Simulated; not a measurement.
# SbLiGa, r2SCAN: a self-consistent calculation at fixed positions

Program: an electronic-structure code (development build), plane waves with its own PAW datasets. The cell is a known structure type with other elements put in, then strained and with its atoms displaced. It was generated, and needn't be a real material.

## Input

Lengths are in Å, energies in eV and positions fractional. Keys for the starting density, mixing and convergence are left out.

```yaml
crystal:
  lattice:
    - [0.005514, 3.345564, 3.341293]
    - [3.366806, -0.025166, 3.371973]
    - [3.343535, 3.352974, -0.001895]
  atoms:
    - { symbol: Sb, position: [0.476616, 0.517853, 0.491667] }
    - { symbol: Li, position: [0.97241, 0.999256, 0.0247] }
    - { symbol: Ga, position: [0.279394, 0.228035, 0.252658] }
kpoints:
  mp_grid: { grid: [5, 5, 5], shift: [0.0, 0.0, 0.0] }
magnetization:
  spin_polarized: false
scf:
  occupations: { method: fermi_dirac, width: 0.0181 }
  lower_state_search: "off"
hamiltonian:
  pseudopotentials: { kind: paw }
  xc: r2scan
basis:
  ecutwfc: 500
```

## Result

- Free energy: -10494.9448 eV per cell, -3498.3149 eV per atom (its zero depends on the PAW datasets)
- Energy extrapolated to zero smearing: -10494.9437 eV per cell
- Valence electrons: 31
- k-points at the start of the run: 63
- Spin: not polarised

Electrons near each atom are the smooth valence density's integral over a sphere (radii in Å: Sb 1.40, Li 1.40, Ga 1.40). The spheres may overlap, only waves up to 11 Å⁻¹ are summed, and the values aren't ionic charges.

| Atom | Electrons |
|---|---|
| Sb 1 | 13.04 |
| Li 2 | 2.45 |
| Ga 3 | 11.89 |

Long-wave Fourier components of the smooth valence density, as its integral over the cell times exp(-iG·r), in electrons:

| h k l | d, Å | Re | Im |
|---|---|---|---|
| 0 1 0 | 3.907 | -7.17 | -8.94 |
| 0 0 1 | 3.871 | -8.79 | -11.1 |
| 1 1 1 | 3.868 | -7.93 | 9.32 |
| 1 0 0 | 3.860 | -10.4 | -11.2 |
| 1 0 1 | 3.362 | 1.94 | 3.88 |
| 1 1 0 | 3.357 | 1.91 | 1.14 |
| 0 1 1 | 3.352 | 1.96 | -2.05 |
| 0 1 -1 | 2.387 | 16.4 | 0.31 |
| 1 2 1 | 2.382 | 16.6 | 0.46 |
| 1 -1 0 | 2.380 | 15.9 | -0.42 |
| 1 1 2 | 2.368 | 16.4 | 0.14 |
| 2 1 1 | 2.364 | 16.0 | 0.01 |
| 1 0 -1 | 2.362 | 16.2 | -0.13 |
| 1 -1 1 | 2.036 | -6.52 | -8.40 |

This state isn't known to be the ground state.
